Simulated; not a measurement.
# Y2Mn2O6, r2SCAN: a self-consistent calculation at fixed positions

Program: an electronic-structure code (development build), plane waves with its own PAW datasets. The cell matches entry 2300162 of the Crystallography Open Database, at 0.989 times its volume per atom.

## Input

Lengths are in Å, energies in eV and positions fractional. Keys for the starting density, mixing and convergence are left out.

```yaml
crystal:
  lattice:
    - [3.61641743, 0.0, 0.0]
    - [-1.8082137, 3.13191188, 0.0]
    - [0.0, 0.0, 11.31067524]
  symmetry: { detect: false, time_reversal: true }
  atoms:
    - { symbol: "Y", position: [0.0, 0.0, 0.0] }
    - { symbol: "Y", position: [0.0, 0.0, 0.5] }
    - { symbol: Mn, position: [0.33333, 0.66667, 0.25], spin: 4.5 }
    - { symbol: Mn, position: [0.66666, 0.33333, 0.75], spin: 4.5 }
    - { symbol: O, position: [0.0, 0.0, 0.25] }
    - { symbol: O, position: [0.0, 0.0, 0.75] }
    - { symbol: O, position: [0.33333, 0.66667, 0.08707] }
    - { symbol: O, position: [0.66666, 0.33333, 0.58707] }
    - { symbol: O, position: [0.33333, 0.66667, 0.41293] }
    - { symbol: O, position: [0.66667, 0.33334, 0.91293] }
kpoints:
  mp_grid: { grid: [6, 6, 2], shift: [0.0, 0.0, 0.5] }
magnetization:
  spin_polarized: true
scf:
  occupations: { method: gaussian, width: 0.052 }
  lower_state_search: standard
hamiltonian:
  pseudopotentials: { kind: paw }
  xc: r2scan
basis:
  ecutwfc: 500
```

## Result

- Free energy: -18953.3847 eV per cell, -1895.3385 eV per atom (its zero depends on the PAW datasets)
- Energy extrapolated to zero smearing: -18953.3838 eV per cell
- Valence electrons: 88
- k-points at the start of the run: 36
- Spin: collinear
- Total spin moment of the cell: about 0.0 μB

Electrons near each atom are the smooth valence density's integral over a sphere (radii in Å: Y 1.40, Mn 1.40, O 0.95). The spheres may overlap, only waves up to 11 Å⁻¹ are summed, and the values aren't ionic charges. The spin moments are the program's own, from other spheres that don't overlap.

| Atom | Electrons | Spin moment, μB |
|---|---|---|
| Y 1 | 8.91 | 0.00 |
| Y 2 | 8.91 | 0.00 |
| Mn 3 | 14.97 | 3.21 |
| Mn 4 | 14.97 | -3.21 |
| O 5 | 5.66 | 0.04 |
| O 6 | 5.66 | -0.04 |
| O 7 | 5.82 | 0.02 |
| O 8 | 5.82 | -0.02 |
| O 9 | 5.82 | 0.02 |
| O 10 | 5.82 | -0.02 |

Long-wave Fourier components of the smooth valence density, as its integral over the cell times exp(-iG·r), in electrons:

| h k l | d, Å | Re | Im |
|---|---|---|---|
| 0 0 2 | 5.655 | -10.2 | 0.00 |
| 1 -1 0 | 3.132 | 0.49 | 0.00 |
| 0 1 0 | 3.132 | 0.49 | 0.00 |
| 1 0 0 | 3.132 | 0.49 | 0.00 |
| 1 -1 1 | 3.018 | 26.1 | 0.00 |
| 1 -1 -1 | 3.018 | -26.1 | 0.00 |
| 0 1 1 | 3.018 | 26.1 | 0.00 |
| 0 1 -1 | 3.018 | -26.1 | 0.00 |
| 1 0 1 | 3.018 | -26.1 | 0.00 |
| 1 0 -1 | 3.018 | 26.1 | 0.00 |
| 0 0 4 | 2.828 | 28.1 | 0.00 |
| 1 -1 2 | 2.740 | 6.65 | 0.00 |
| 1 -1 -2 | 2.740 | 6.65 | 0.00 |
| 0 1 2 | 2.740 | 6.64 | 0.00 |

This state isn't known to be the ground state.
